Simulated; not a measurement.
# Ba4As2, a composed functional: a self-consistent calculation at fixed positions

Program: an electronic-structure code (development build), plane waves with its own PAW datasets. The cell matches entry 9008352 of the Crystallography Open Database, at 1.021 times its volume per atom.

## Input

Lengths are in Å, energies in eV and positions fractional. Keys for the starting density, mixing and convergence are left out.

```yaml
crystal:
  lattice:
    - [0.0, 5.165922, 0.0]
    - [5.165922, 0.0, 0.0]
    - [2.582961, 2.582961, -8.74078]
  atoms:
    - { symbol: Ba, position: [0.5, 0.0, 0.0] }
    - { symbol: Ba, position: [0.0, 0.5, 0.0] }
    - { symbol: Ba, position: [0.325, 0.325, 0.35] }
    - { symbol: Ba, position: [0.675, 0.675, 0.65] }
    - { symbol: As, position: [0.136, 0.136, 0.728] }
    - { symbol: As, position: [0.864, 0.864, 0.272] }
kpoints:
  mp_grid: { grid: [3, 3, 1], shift: [0, 0, 0] }
magnetization:
  spin_polarized: false
scf:
  occupations: { method: gaussian, width: 0.0257 }
hamiltonian:
  pseudopotentials: { kind: paw }
  xc:
    exchange: pbe
    correlation: pbe
    exx: { coeff: 0.157, omega: 0.269 }
basis:
  ecutwfc: 420
```

## Result

The hybrid ran on the mesh above. Its free energy and density were then corrected to a 4×4×2 mesh, by adding the change that a PBE run showed between the two meshes.

- Free energy: -33529.1145 eV per cell, -5588.1858 eV per atom (its zero depends on the PAW datasets)
- Valence electrons: 70
- k-points at the start of the run: 4
- Spin: not polarised

Electrons near each atom are the smooth valence density's integral over a sphere (radii in Å: Ba 1.40, As 1.40). The spheres may overlap, only waves up to 11 Å⁻¹ are summed, and the values aren't ionic charges.

| Atom | Electrons |
|---|---|
| Ba 1 | 7.40 |
| Ba 2 | 7.40 |
| Ba 3 | 7.33 |
| Ba 4 | 7.33 |
| As 5 | 13.96 |
| As 6 | 13.96 |

Long-wave Fourier components of the smooth valence density, as its integral over the cell times exp(-iG·r), in electrons:

| h k l | d, Å | Re | Im |
|---|---|---|---|
| 0 0 1 | 8.741 | 3.22 | 0.00 |
| 0 1 0 | 4.954 | 11.2 | 0.00 |
| 0 1 1 | 4.954 | 11.2 | 0.00 |
| 1 0 0 | 4.954 | 11.2 | 0.00 |
| 1 0 1 | 4.954 | 11.2 | 0.00 |
| 0 0 2 | 4.370 | -15.8 | 0.00 |
| 0 1 2 | 3.866 | -10.1 | 0.00 |
| 0 1 -1 | 3.866 | -10.1 | 0.00 |
| 1 0 2 | 3.866 | -10.1 | 0.00 |
| 1 0 -1 | 3.866 | -10.1 | 0.00 |
| 1 1 1 | 3.653 | 22.9 | 0.00 |
| 1 -1 0 | 3.653 | 23.1 | 0.00 |
| 1 1 0 | 3.370 | -16.0 | 0.00 |
| 1 1 2 | 3.370 | -16.0 | 0.00 |

This state isn't known to be the ground state.
